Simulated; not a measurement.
# PdTb2Si4Al6, r2SCAN: a self-consistent calculation at fixed positions

Program: an electronic-structure code (development build), plane waves with its own PAW datasets. The cell is a known structure type with other elements put in, at an estimated volume. It was generated, and needn't be a real material.

## Input

Lengths are in Å, energies in eV and positions fractional. Keys for the starting density, mixing and convergence are left out.

```yaml
crystal:
  lattice:
    - [4.105064, 0.0, 0.0]
    - [-2.052532, 3.555094, 0.0]
    - [-2.052532, 1.185031, 16.794601]
  atoms:
    - { symbol: Pd, position: [0.0, 0.0, 0.0] }
    - { symbol: Tb, position: [0.43357, 0.56643, 0.30081] }
    - { symbol: Tb, position: [0.56643, 0.43357, 0.69919] }
    - { symbol: Si, position: [0.13491, 0.86509, 0.40473] }
    - { symbol: Si, position: [0.86509, 0.13491, 0.59527] }
    - { symbol: Al, position: [0.68206, 0.31794, 0.04608] }
    - { symbol: Al, position: [0.31794, 0.68206, 0.95392] }
    - { symbol: Al, position: [0.81494, 0.18506, 0.44472] }
    - { symbol: Al, position: [0.18506, 0.81494, 0.55528] }
    - { symbol: Si, position: [0.73371, 0.26629, 0.20103] }
    - { symbol: Si, position: [0.26629, 0.73371, 0.79897] }
    - { symbol: Al, position: [0.04996, 0.95004, 0.14988] }
    - { symbol: Al, position: [0.95004, 0.04996, 0.85012] }
kpoints:
  mp_grid: { grid: [5, 5, 1], shift: [0.5, 0.5, 0.0] }
magnetization:
  spin_polarized: false
scf:
  occupations: { method: gaussian, width: 0.0939 }
  lower_state_search: standard
hamiltonian:
  pseudopotentials: { kind: paw }
  xc: r2scan
basis:
  ecutwfc: 500
```

## Result

- Free energy: -32693.4189 eV per cell, -2514.8784 eV per atom (its zero depends on the PAW datasets)
- Energy extrapolated to zero smearing: -32693.3888 eV per cell
- Valence electrons: 90
- k-points at the start of the run: 9
- Spin: not polarised

Electrons near each atom are the smooth valence density's integral over a sphere (radii in Å: Pd 1.40, Tb 1.40, Si 1.40, Al 1.40). The spheres may overlap, only waves up to 11 Å⁻¹ are summed, and the values aren't ionic charges.

| Atom | Electrons |
|---|---|
| Pd 1 | 17.84 |
| Tb 2 | 16.85 |
| Tb 3 | 16.85 |
| Si 4 | 3.62 |
| Si 5 | 3.62 |
| Al 6 | 2.33 |
| Al 7 | 2.33 |
| Al 8 | 2.25 |
| Al 9 | 2.25 |
| Si 10 | 3.55 |
| Si 11 | 3.55 |
| Al 12 | 2.21 |
| Al 13 | 2.21 |

Long-wave Fourier components of the smooth valence density, as its integral over the cell times exp(-iG·r), in electrons:

| h k l | d, Å | Re | Im |
|---|---|---|---|
| 0 0 1 | 16.795 | 5.49 | 0.00 |
| 0 0 2 | 8.397 | -7.96 | 0.00 |
| 0 0 3 | 5.598 | 35.7 | 0.00 |
| 0 0 4 | 4.199 | 20.3 | 0.00 |
| 0 1 0 | 3.546 | -7.08 | 0.00 |
| 1 0 0 | 3.546 | -7.08 | 0.00 |
| 1 -1 -1 | 3.546 | -7.08 | 0.00 |
| 0 1 1 | 3.520 | 25.9 | 0.00 |
| 1 0 -1 | 3.520 | 25.9 | 0.00 |
| 1 -1 0 | 3.520 | 25.8 | 0.00 |
| 0 1 -1 | 3.421 | 10.4 | 0.00 |
| 1 0 1 | 3.421 | 10.4 | 0.00 |
| 1 -1 -2 | 3.421 | 10.3 | 0.00 |
| 0 0 5 | 3.359 | -6.05 | 0.00 |

This state isn't known to be the ground state.
